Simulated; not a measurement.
# Cs2Au2Te2, r2SCAN: a self-consistent calculation at fixed positions

Program: an electronic-structure code (development build), plane waves with its own PAW datasets. The cell is strained, with displaced atoms. It was generated, and needn't be a real material.

## Input

Lengths are in Å, energies in eV and positions fractional. Keys for the starting density, mixing and convergence are left out.

```yaml
crystal:
  lattice:
    - [6.323134, 0.031952, -0.01785]
    - [0.027404, 5.343319, 0.013872]
    - [-0.020611, 0.018677, 7.231609]
  atoms:
    - { symbol: Cs, position: [0.215898, 0.485268, 0.719629] }
    - { symbol: Cs, position: [0.751006, 0.474972, 0.277694] }
    - { symbol: Au, position: [0.024491, 0.055435, 0.006849] }
    - { symbol: Au, position: [0.499249, 0.019005, 0.020021] }
    - { symbol: Te, position: [0.24468, 0.965103, 0.343252] }
    - { symbol: Te, position: [0.736023, 0.003945, 0.708293] }
kpoints:
  mp_grid: { grid: [3, 4, 3], shift: [0.5, 0.0, 0.5] }
magnetization:
  spin_polarized: false
scf:
  occupations: { method: methfessel_paxton, width: 0.1392 }
  lower_state_search: "off"
hamiltonian:
  pseudopotentials: { kind: paw }
  xc: r2scan
basis:
  ecutwfc: 500
```

## Result

- Free energy: -51692.7457 eV per cell, -8615.4576 eV per atom (its zero depends on the PAW datasets)
- Energy extrapolated to zero smearing: -51692.7457 eV per cell
- Valence electrons: 88
- k-points at the start of the run: 19
- Spin: not polarised

Electrons near each atom are the smooth valence density's integral over a sphere (radii in Å: Cs 1.40, Au 1.40, Te 1.40). The spheres may overlap, only waves up to 11 Å⁻¹ are summed, and the values aren't ionic charges.

| Atom | Electrons |
|---|---|
| Cs 1 | 6.69 |
| Cs 2 | 6.68 |
| Au 3 | 17.76 |
| Au 4 | 17.77 |
| Te 5 | 14.07 |
| Te 6 | 14.07 |

Long-wave Fourier components of the smooth valence density, as the integral over the cell of the density times exp(-iG·r), in electrons:

| h k l | d, Å | Re | Im |
|---|---|---|---|
| 0 0 1 | 7.231 | 20.3 | -1.04 |
| 1 0 0 | 6.323 | 0.51 | -2.59 |
| 0 1 0 | 5.343 | 45.5 | -6.43 |
| 1 0 -1 | 4.774 | 12.0 | 0.40 |
| 1 0 1 | 4.747 | -12.4 | 2.36 |
| 0 1 1 | 4.308 | 22.6 | -8.62 |
| 0 1 -1 | 4.287 | 19.0 | -7.27 |
| 1 1 0 | 4.102 | -0.22 | -5.14 |
| 1 -1 0 | 4.061 | -4.95 | 1.15 |
| 0 0 2 | 3.616 | 5.13 | 0.01 |
| 1 1 1 | 3.568 | -29.3 | -5.53 |
| 1 1 -1 | 3.567 | 24.0 | 1.52 |
| 1 -1 -1 | 3.552 | 28.4 | 2.18 |
| 1 -1 1 | 3.529 | -25.1 | 5.71 |

This state isn't known to be the ground state.
